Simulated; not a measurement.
# Br2Pt4, r2SCAN: a self-consistent calculation at fixed positions

Program: an electronic-structure code (development build), plane waves with its own PAW datasets. The cell is a known structure type with other elements put in, at an estimated volume, with no exact symmetry. It was generated, and needn't be a real material.

## Input

Lengths are in Å, energies in eV and positions fractional. Keys for the starting density, mixing and convergence are left out.

```yaml
crystal:
  lattice:
    - [-0.05016837, 3.89303211, 3.8782808]
    - [3.7639062, 0.1720821, 3.65603134]
    - [3.9006005, 3.80747695, 0.0353878]
  atoms:
    - { symbol: Br, position: [0.980452, 0.005681, 0.969639] }
    - { symbol: Br, position: [0.282458, 0.252049, 0.228467] }
    - { symbol: Pt, position: [0.632872, 0.62904, 0.635549] }
    - { symbol: Pt, position: [0.172876, 0.639994, 0.598489] }
    - { symbol: Pt, position: [0.608866, 0.608742, 0.11069] }
    - { symbol: Pt, position: [0.631635, 0.122226, 0.632332] }
kpoints:
  mp_grid: { grid: [4, 4, 4], shift: [0.5, 0.5, 0.5] }
magnetization:
  spin_polarized: false
scf:
  occupations: { method: fermi_dirac }
  lower_state_search: "off"
hamiltonian:
  pseudopotentials: { kind: paw }
  xc: r2scan
basis:
  ecutwfc: 500
```

## Result

- Free energy: -55727.9670 eV per cell, -9287.9945 eV per atom (its zero depends on the PAW datasets)
- Energy extrapolated to zero smearing: -55727.8544 eV per cell
- Valence electrons: 86
- k-points at the start of the run: 32
- Spin: not polarised

Electrons near each atom are the smooth valence density's integral over a sphere (radii in Å: Br 1.40, Pt 1.40). The spheres may overlap, only waves up to 11 Å⁻¹ are summed, and the values aren't ionic charges.

| Atom | Electrons |
|---|---|
| Br 1 | 6.01 |
| Br 2 | 6.02 |
| Pt 3 | 17.06 |
| Pt 4 | 16.97 |
| Pt 5 | 17.09 |
| Pt 6 | 17.13 |

Long-wave Fourier components of the smooth valence density, as its integral over the cell times exp(-iG·r), in electrons:

| h k l | d, Å | Re | Im |
|---|---|---|---|
| 1 0 0 | 4.513 | -19.8 | 13.3 |
| 1 1 1 | 4.435 | -13.1 | -14.8 |
| 0 0 1 | 4.373 | -14.2 | 16.3 |
| 0 1 0 | 4.170 | -14.5 | 15.0 |
| 0 1 1 | 3.853 | -2.38 | -0.01 |
| 1 0 1 | 3.757 | -3.51 | 1.19 |
| 1 1 0 | 3.739 | 6.95 | 0.48 |
| 1 0 -1 | 2.753 | 5.51 | 3.74 |
| 2 1 1 | 2.747 | 5.12 | 9.94 |
| 1 1 2 | 2.724 | 5.15 | -2.19 |
| 1 -1 0 | 2.656 | 4.42 | 2.31 |
| 1 2 1 | 2.618 | 3.09 | 3.03 |
| 0 1 -1 | 2.563 | 3.64 | -3.40 |
| 0 1 2 | 2.345 | 9.70 | 15.6 |

This state isn't known to be the ground state.
